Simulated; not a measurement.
# Hg5S5Mn2In2Ni4, PBE: a self-consistent calculation at fixed positions

Program: an electronic-structure code (development build), plane waves with its own PAW datasets. The cell is a stack of two films. It was generated, and needn't be a real material.

## Input

Lengths are in Å, energies in eV and positions fractional. Keys for the starting density, mixing and convergence are left out.

```yaml
crystal:
  lattice:
    - [4.131399, 0.137095, -0.05459]
    - [1.946972, -3.417727, -0.077159]
    - [-0.310464, 0.327454, 23.403163]
  atoms:
    - { symbol: Hg, position: [0.760624, 0.552335, 0.063005] }
    - { symbol: Hg, position: [0.061266, 0.878936, 0.193244] }
    - { symbol: Hg, position: [0.372625, 0.292398, 0.318347] }
    - { symbol: Hg, position: [0.758995, 0.591295, 0.459391] }
    - { symbol: Hg, position: [0.155848, 0.888034, 0.594465] }
    - { symbol: S, position: [0.150393, 0.894718, 0.083933] }
    - { symbol: S, position: [0.450175, 0.225768, 0.227731] }
    - { symbol: S, position: [0.78039, 0.595336, 0.35781] }
    - { symbol: S, position: [0.085146, 0.91509, 0.492397] }
    - { symbol: S, position: [0.548265, 0.163144, 0.623206] }
    - { symbol: Mn, position: [0.767395, 0.011925, 0.783493] }
    - { symbol: Mn, position: [0.075179, 0.338272, 0.93503] }
    - { symbol: In, position: [0.134801, 0.317187, 0.710025] }
    - { symbol: In, position: [0.405951, 0.739841, 0.866928] }
    - { symbol: Ni, position: [0.419276, 0.681847, 0.745602] }
    - { symbol: Ni, position: [0.727807, 0.071294, 0.890146] }
    - { symbol: Ni, position: [0.101027, 0.346558, 0.824445] }
    - { symbol: Ni, position: [0.425123, 0.629512, 0.98031] }
kpoints:
  mp_grid: { grid: [5, 5, 1], shift: [0.0, 0.5, 0.5] }
magnetization:
  spin_polarized: false
scf:
  occupations: { method: fermi_dirac }
  lower_state_search: "off"
hamiltonian:
  pseudopotentials: { kind: paw }
  xc: pbe
basis:
  ecutwfc: 420
```

## Result

- Free energy: -115921.8428 eV per cell, -6440.1024 eV per atom (its zero depends on the PAW datasets)
- Energy extrapolated to zero smearing: -115921.5150 eV per cell
- Valence electrons: 258
- k-points at the start of the run: 13
- Spin: not polarised

Electrons near each atom are the smooth valence density's integral over a sphere (radii in Å: Hg 1.40, S 1.32, Mn 1.40, In 1.40, Ni 1.38). The spheres may overlap, only waves up to 11 Å⁻¹ are summed, and the values aren't ionic charges.

| Atom | Electrons |
|---|---|
| Hg 1 | 18.89 |
| Hg 2 | 18.69 |
| Hg 3 | 18.92 |
| Hg 4 | 18.79 |
| Hg 5 | 18.83 |
| S 6 | 5.54 |
| S 7 | 5.72 |
| S 8 | 5.48 |
| S 9 | 5.51 |
| S 10 | 5.51 |
| Mn 11 | 14.59 |
| Mn 12 | 14.47 |
| In 13 | 11.71 |
| In 14 | 12.03 |
| Ni 15 | 17.86 |
| Ni 16 | 18.00 |
| Ni 17 | 17.89 |
| Ni 18 | 17.61 |

Long-wave Fourier components of the smooth valence density, as its integral over the cell times exp(-iG·r), in electrons:

| h k l | d, Å | Re | Im |
|---|---|---|---|
| 0 0 1 | 23.389 | 34.8 | 42.2 |
| 0 0 2 | 11.695 | -10.8 | 31.6 |
| 0 0 3 | 7.796 | -12.8 | 4.01 |
| 0 0 4 | 5.847 | 7.52 | -7.03 |
| 0 0 5 | 4.678 | 3.75 | 0.87 |
| 0 0 6 | 3.898 | -12.0 | 6.07 |
| 1 0 0 | 3.658 | 5.86 | -13.3 |
| 1 0 -1 | 3.619 | -11.1 | 4.76 |
| 1 0 1 | 3.608 | 5.09 | 4.83 |
| 1 0 -2 | 3.500 | 15.0 | 43.3 |
| 1 0 2 | 3.482 | -11.6 | 9.33 |
| 0 1 0 | 3.479 | -12.7 | 12.5 |
| 0 1 -1 | 3.456 | -13.2 | -10.6 |
| 1 1 0 | 3.446 | 13.0 | -16.2 |

This state isn't known to be the ground state.
